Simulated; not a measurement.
# W2Ag4, a composed functional: a self-consistent calculation at fixed positions

Program: an electronic-structure code (development build), plane waves with its own PAW datasets. The cell is a known structure type with other elements put in, at an estimated volume. It was generated, and needn't be a real material.

## Input

Lengths are in Å, energies in eV and positions fractional. Keys for the starting density, mixing and convergence are left out.

```yaml
crystal:
  lattice:
    - [1.59171568, 2.75693154, 0.0]
    - [-1.59171568, 2.75693154, 0.0]
    - [0.0, 0.0, 12.51348967]
  atoms:
    - { symbol: W, position: [0.33333, 0.33334, 0.25] }
    - { symbol: W, position: [0.66666, 0.66667, 0.75] }
    - { symbol: Ag, position: [0.33333, 0.33334, 0.625] }
    - { symbol: Ag, position: [0.66666, 0.66667, 0.125] }
    - { symbol: Ag, position: [0.33333, 0.33334, 0.875] }
    - { symbol: Ag, position: [0.66667, 0.66667, 0.375] }
kpoints:
  mp_grid: { grid: [6, 6, 2], shift: [0.0, 0.0, 0.5] }
magnetization:
  spin_polarized: false
scf:
  occupations: { method: fermi_dirac }
  lower_state_search: "off"
hamiltonian:
  pseudopotentials: { kind: paw }
  xc:
    exchange: { pbe: { weight: 1.0, kappa: 0.799, mu: 0.1824 } }
    correlation: lyp
basis:
  ecutwfc: 420
```

## Result

- Free energy: -50855.9627 eV per cell, -8475.9938 eV per atom (its zero depends on the PAW datasets)
- Energy extrapolated to zero smearing: -50855.8667 eV per cell
- Valence electrons: 104
- k-points at the start of the run: 7
- Spin: not polarised

Electrons near each atom are the smooth valence density's integral over a sphere (radii in Å: W 1.40, Ag 1.40). The spheres may overlap, only waves up to 11 Å⁻¹ are summed, and the values aren't ionic charges.

| Atom | Electrons |
|---|---|
| W 1 | 13.00 |
| W 2 | 13.00 |
| Ag 3 | 18.56 |
| Ag 4 | 18.56 |
| Ag 5 | 18.56 |
| Ag 6 | 18.56 |

Long-wave Fourier components of the smooth valence density, as its integral over the cell times exp(-iG·r), in electrons:

| h k l | d, Å | Re | Im |
|---|---|---|---|
| 0 0 2 | 6.257 | -23.9 | 0.00 |
| 0 0 4 | 3.128 | -36.4 | 0.00 |
| 0 1 0 | 2.757 | -30.1 | 0.00 |
| 1 0 0 | 2.757 | -30.1 | 0.00 |
| 1 1 0 | 2.757 | -30.1 | 0.00 |
| 0 1 1 | 2.692 | 17.2 | 0.00 |
| 0 1 -1 | 2.692 | -17.2 | 0.00 |
| 1 0 1 | 2.692 | 17.2 | 0.00 |
| 1 0 -1 | 2.692 | -17.2 | 0.00 |
| 1 1 1 | 2.692 | -17.2 | 0.00 |
| 1 1 -1 | 2.692 | 17.2 | 0.00 |
| 0 1 2 | 2.523 | 5.91 | 0.00 |
| 0 1 -2 | 2.523 | 5.91 | 0.00 |
| 1 0 2 | 2.523 | 5.91 | 0.00 |

This state isn't known to be the ground state.
